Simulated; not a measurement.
# Cd2Sb2Re, PBE: a self-consistent calculation at fixed positions

Program: an electronic-structure code (development build), plane waves with its own PAW datasets. The cell is a crystal's, with a point defect. It was generated, and needn't be a real material.

## Input

Lengths are in Å, energies in eV and positions fractional. Keys for the starting density, mixing and convergence are left out.

```yaml
crystal:
  lattice:
    - [2.271722, 3.966456, -0.013758]
    - [-2.27143, 3.966287, -0.004383]
    - [-0.015319, -0.017116, 7.498559]
  atoms:
    - { symbol: Cd, position: [0.383751, 0.303207, 0.607957] }
    - { symbol: Cd, position: [0.687023, 0.671717, 0.374661] }
    - { symbol: Sb, position: [0.32276, 0.360924, 0.211254] }
    - { symbol: Sb, position: [0.679528, 0.672401, 0.778631] }
    - { symbol: Re, position: [0.028052, 0.933861, 0.987489] }
kpoints:
  mp_grid: { grid: [5, 5, 3], shift: [0.5, 0.5, 0.5] }
magnetization:
  spin_polarized: false
scf:
  occupations: { method: cold, width: 0.0371 }
  lower_state_search: "off"
hamiltonian:
  pseudopotentials: { kind: paw }
  xc: pbe
basis:
  ecutwfc: 420
```

## Result

- Free energy: -40341.5903 eV per cell, -8068.3181 eV per atom (its zero depends on the PAW datasets)
- Energy extrapolated to zero smearing: -40341.5908 eV per cell
- Valence electrons: 85
- k-points at the start of the run: 38
- Spin: not polarised

Electrons near each atom are the smooth valence density's integral over a sphere (radii in Å: Cd 1.40, Sb 1.40, Re 1.40). The spheres may overlap, only waves up to 11 Å⁻¹ are summed, and the values aren't ionic charges.

| Atom | Electrons |
|---|---|
| Cd 1 | 18.73 |
| Cd 2 | 18.74 |
| Sb 3 | 13.07 |
| Sb 4 | 13.07 |
| Re 5 | 13.19 |

Long-wave Fourier components of the smooth valence density, as its integral over the cell times exp(-iG·r), in electrons:

| h k l | d, Å | Re | Im |
|---|---|---|---|
| 0 0 1 | 7.498 | -8.33 | -0.26 |
| 1 1 0 | 3.966 | -16.6 | 6.02 |
| 1 0 0 | 3.942 | -16.8 | 2.22 |
| 0 1 0 | 3.942 | -14.9 | 4.52 |
| 0 0 2 | 3.749 | -5.83 | 0.73 |
| 1 1 -1 | 3.513 | 18.3 | -1.26 |
| 1 1 1 | 3.499 | 18.0 | 2.33 |
| 1 0 -1 | 3.498 | 21.6 | -2.09 |
| 0 1 1 | 3.491 | 16.5 | 9.50 |
| 0 1 -1 | 3.487 | 13.3 | 1.07 |
| 1 0 1 | 3.481 | 18.4 | -6.21 |
| 1 1 -2 | 2.731 | -13.0 | 6.05 |
| 1 0 -2 | 2.725 | 37.0 | -9.39 |
| 0 1 2 | 2.719 | -14.6 | -0.55 |

This state isn't known to be the ground state.
